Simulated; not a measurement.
# KLuS2, Hartree-Fock: a self-consistent calculation at fixed positions

Program: an electronic-structure code (development build), plane waves with its own PAW datasets. The cell is a known structure type with other elements put in, at an estimated volume. It was generated, and needn't be a real material.

## Input

Lengths are in Å, energies in eV and positions fractional. Keys for the starting density, mixing and convergence are left out.

```yaml
crystal:
  lattice:
    - [4.030956, 0.0, 0.0]
    - [-2.015478, 3.490911, 0.0]
    - [0.0, -2.32727, 7.397463]
  atoms:
    - { symbol: K, position: [0.0, 0.0, 0.0] }
    - { symbol: Lu, position: [0.5, 0.0, 0.5] }
    - { symbol: S, position: [0.23346, 0.46692, 0.70038] }
    - { symbol: S, position: [0.76654, 0.53308, 0.29962] }
kpoints:
  mp_grid: { grid: [3, 3, 1], shift: [0, 0, 0] }
magnetization:
  spin_polarized: false
scf:
  occupations: { method: fermi_dirac }
hamiltonian:
  pseudopotentials: { kind: paw }
  xc: hf
basis:
  ecutwfc: 420
```

## Result

The hybrid ran on the mesh above. Its free energy and density were then corrected to a 5×5×3 mesh, by adding the change that a PBE run showed between the two meshes.

- Free energy: -17915.7630 eV per cell, -4478.9407 eV per atom (its zero depends on the PAW datasets)
- Valence electrons: 46
- k-points at the start of the run: 4
- Spin: not polarised

Electrons near each atom are the smooth valence density's integral over a sphere (radii in Å: K 1.40, Lu 1.40, S 1.32). The spheres may overlap, only waves up to 11 Å⁻¹ are summed, and the values aren't ionic charges.

| Atom | Electrons |
|---|---|
| K 1 | 7.84 |
| Lu 2 | 22.59 |
| S 3 | 5.48 |
| S 4 | 5.48 |

Long-wave Fourier components of the smooth valence density, as its integral over the cell times exp(-iG·r), in electrons:

| h k l | d, Å | Re | Im |
|---|---|---|---|
| 0 0 1 | 7.397 | -18.4 | 0.00 |
| 0 0 2 | 3.699 | 18.9 | 0.00 |
| 1 0 0 | 3.449 | -12.0 | 0.00 |
| 1 -1 0 | 3.449 | -12.0 | 0.00 |
| 0 1 -1 | 3.449 | -12.0 | 0.00 |
| 1 0 -1 | 3.330 | 17.2 | 0.00 |
| 1 -1 1 | 3.330 | 17.2 | 0.00 |
| 0 1 0 | 3.330 | 17.3 | 0.00 |
| 0 1 -2 | 2.955 | 26.8 | 0.00 |
| 1 0 1 | 2.955 | 26.8 | 0.00 |
| 1 -1 -1 | 2.955 | 26.8 | 0.00 |
| 1 0 -2 | 2.744 | -9.31 | 0.00 |
| 1 -1 2 | 2.744 | -9.31 | 0.00 |
| 0 1 1 | 2.744 | -9.32 | 0.00 |

This state isn't known to be the ground state.
